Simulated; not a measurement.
# Nd2O2, PBE +U: a self-consistent calculation at fixed positions

Program: an electronic-structure code (development build), plane waves with its own PAW datasets. The cell is a known structure type with other elements put in, at an estimated volume. It was generated, and needn't be a real material.

## Input

Lengths are in Å, energies in eV and positions fractional. Keys for the starting density, mixing and convergence are left out.

```yaml
crystal:
  lattice:
    - [5.23228125, 2.61614062, 2.61614062]
    - [2.61614062, 5.23228125, 2.61614062]
    - [2.61614062, 2.61614062, 5.23228125]
  atoms:
    - { symbol: Nd, position: [0.0, 0.0, 0.0], spin: 4.0 }
    - { symbol: Nd, position: [0.5, 0.5, 0.5], spin: -4.0 }
    - { symbol: O, position: [0.25, 0.25, 0.25] }
    - { symbol: O, position: [0.75, 0.75, 0.75] }
kpoints:
  mp_grid: { grid: [6, 6, 6], shift: [0.0, 0.0, 0.0] }
magnetization:
  spin_polarized: true
scf:
  occupations: { method: fermi_dirac }
hamiltonian:
  pseudopotentials: { kind: paw }
  xc: pbe
  hubbard:
    projectors: all-electron-ortho-atomic
    sites: [{ species: Nd, l: f, u_eff: 6.41 }]
basis:
  ecutwfc: 420
```

## Result

- Free energy: -15801.0507 eV per cell, -3950.2627 eV per atom (its zero depends on the PAW datasets)
- Energy extrapolated to zero smearing: -15801.0240 eV per cell
- Valence electrons: 40
- k-points at the start of the run: 112 (the crystal's symmetry wasn't imposed)
- Spin: collinear
- Total spin moment of the cell: about 0.0 μB

Electrons near each atom are the smooth valence density's integral over a sphere (radii in Å: Nd 1.40, O 0.95). The spheres may overlap, only waves up to 11 Å⁻¹ are summed, and the values aren't ionic charges. The spin moments are the program's own, from other spheres that don't overlap.

| Atom | Electrons | Spin moment, μB |
|---|---|---|
| Nd 1 | 11.49 | 3.02 |
| Nd 2 | 11.49 | -3.02 |
| O 3 | 5.58 | 0.00 |
| O 4 | 5.58 | 0.00 |

Long-wave Fourier components of the smooth valence density, as its integral over the cell times exp(-iG·r), in electrons:

| h k l | d, Å | Re | Im |
|---|---|---|---|
| 0 1 1 | 3.021 | 4.12 | 0.00 |
| 1 0 1 | 3.021 | 4.12 | 0.00 |
| 1 1 0 | 3.021 | 4.12 | 0.00 |
| 2 2 2 | 3.021 | 4.12 | 0.00 |
| 1 1 2 | 2.616 | 18.9 | 0.00 |
| 1 2 1 | 2.616 | 18.9 | 0.00 |
| 2 1 1 | 2.616 | 18.9 | 0.00 |
| 0 1 -1 | 1.850 | 10.3 | 0.00 |
| 1 0 -1 | 1.850 | 10.3 | 0.00 |
| 1 -1 0 | 1.850 | 10.3 | 0.00 |
| 3 2 3 | 1.850 | 10.3 | 0.00 |
| 2 3 3 | 1.850 | 10.3 | 0.00 |
| 3 3 2 | 1.850 | 10.3 | 0.00 |
| 0 0 2 | 1.578 | -1.22 | 0.00 |

This state isn't known to be the ground state. An open f shell has many self-consistent states, and a run often ends in a higher one.
